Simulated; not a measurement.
# Fe4C4O12, PBE +U: a self-consistent calculation at fixed positions

Program: an electronic-structure code (development build), plane waves with its own PAW datasets. The cell matches entry 9015056 of the Crystallography Open Database, at 0.963 times its volume per atom.

## Input

Lengths are in Å, energies in eV and positions fractional. Keys for the starting density, mixing and convergence are left out.

```yaml
crystal:
  lattice:
    - [0.0, 2.48272663, 8.25482214]
    - [-2.15010469, -1.24136331, 8.25482214]
    - [2.15010469, -1.24136331, 8.25482214]
  atoms:
    - { symbol: Fe, position: [0.0, 0.0, 0.0] }
    - { symbol: Fe, position: [0.5, 0.5, 0.5] }
    - { symbol: Fe, position: [0.25, 0.25, 0.25] }
    - { symbol: Fe, position: [0.75, 0.75, 0.75] }
    - { symbol: C, position: [0.125, 0.125, 0.125] }
    - { symbol: C, position: [0.625, 0.625, 0.625] }
    - { symbol: C, position: [0.375, 0.375, 0.375] }
    - { symbol: C, position: [0.875, 0.875, 0.875] }
    - { symbol: O, position: [0.125, 0.8352, 0.4148] }
    - { symbol: O, position: [0.625, 0.3352, 0.9148] }
    - { symbol: O, position: [0.4148, 0.125, 0.8352] }
    - { symbol: O, position: [0.9148, 0.625, 0.3352] }
    - { symbol: O, position: [0.3352, 0.9148, 0.625] }
    - { symbol: O, position: [0.8352, 0.4148, 0.125] }
    - { symbol: O, position: [0.375, 0.6648, 0.0852] }
    - { symbol: O, position: [0.875, 0.1648, 0.5852] }
    - { symbol: O, position: [0.0852, 0.375, 0.6648] }
    - { symbol: O, position: [0.5852, 0.875, 0.1648] }
    - { symbol: O, position: [0.1648, 0.5852, 0.875] }
    - { symbol: O, position: [0.6648, 0.0852, 0.375] }
kpoints:
  mp_grid: { grid: [5, 5, 5], shift: [0.0, 0.0, 0.0] }
magnetization:
  spin_polarized: true
scf:
  occupations: { method: fermi_dirac }
hamiltonian:
  pseudopotentials: { kind: paw }
  xc: pbe
  hubbard:
    projectors: all-electron-ortho-atomic
    sites:
      - { species: Fe, l: d, u_eff: 4.08 }
      - { species: O, l: p, u_eff: 3.17 }
basis:
  ecutwfc: 420
```

## Result

- Free energy: -25695.5932 eV per cell, -1284.7797 eV per atom (its zero depends on the PAW datasets)
- Energy extrapolated to zero smearing: -25695.5932 eV per cell
- Valence electrons: 152
- k-points at the start of the run: 19
- Spin: collinear, with every site's spin moment under 0.01 μB

Electrons near each atom are the smooth valence density's integral over a sphere (radii in Å: Fe 1.40, C 1.06, O 0.95). The spheres may overlap, only waves up to 11 Å⁻¹ are summed, and the values aren't ionic charges.

| Atom | Electrons |
|---|---|
| Fe 1 | 17.83 |
| Fe 2 | 17.83 |
| Fe 3 | 17.83 |
| Fe 4 | 17.83 |
| C 5 | 6.49 |
| C 6 | 6.49 |
| C 7 | 6.49 |
| C 8 | 6.49 |
| O 9 | 6.23 |
| O 10 | 6.23 |
| O 11 | 6.23 |
| O 12 | 6.23 |
| O 13 | 6.23 |
| O 14 | 6.23 |
| O 15 | 6.23 |
| O 16 | 6.23 |
| O 17 | 6.23 |
| O 18 | 6.23 |
| O 19 | 6.23 |
| O 20 | 6.23 |

Long-wave Fourier components of the smooth valence density, as its integral over the cell times exp(-iG·r), in electrons:

| h k l | d, Å | Re | Im |
|---|---|---|---|
| 1 1 2 | 3.191 | 29.4 | 0.00 |
| 1 2 1 | 3.191 | 29.4 | 0.00 |
| 2 1 1 | 3.191 | 29.4 | 0.00 |
| 3 2 3 | 2.381 | 52.9 | 0.00 |
| 2 3 3 | 2.381 | 52.9 | 0.00 |
| 3 3 2 | 2.381 | 52.9 | 0.00 |
| 0 1 -1 | 2.150 | 22.7 | 0.00 |
| 1 0 -1 | 2.150 | 22.7 | 0.00 |
| 1 -1 0 | 2.150 | 22.7 | 0.00 |
| 4 4 4 | 2.064 | -8.43 | 0.00 |
| 2 1 3 | 1.907 | -27.9 | 0.00 |
| 2 3 1 | 1.907 | 27.9 | 0.00 |
| 1 2 3 | 1.907 | 27.9 | 0.00 |
| 1 3 2 | 1.907 | -27.9 | 0.00 |

This state isn't known to be the ground state.
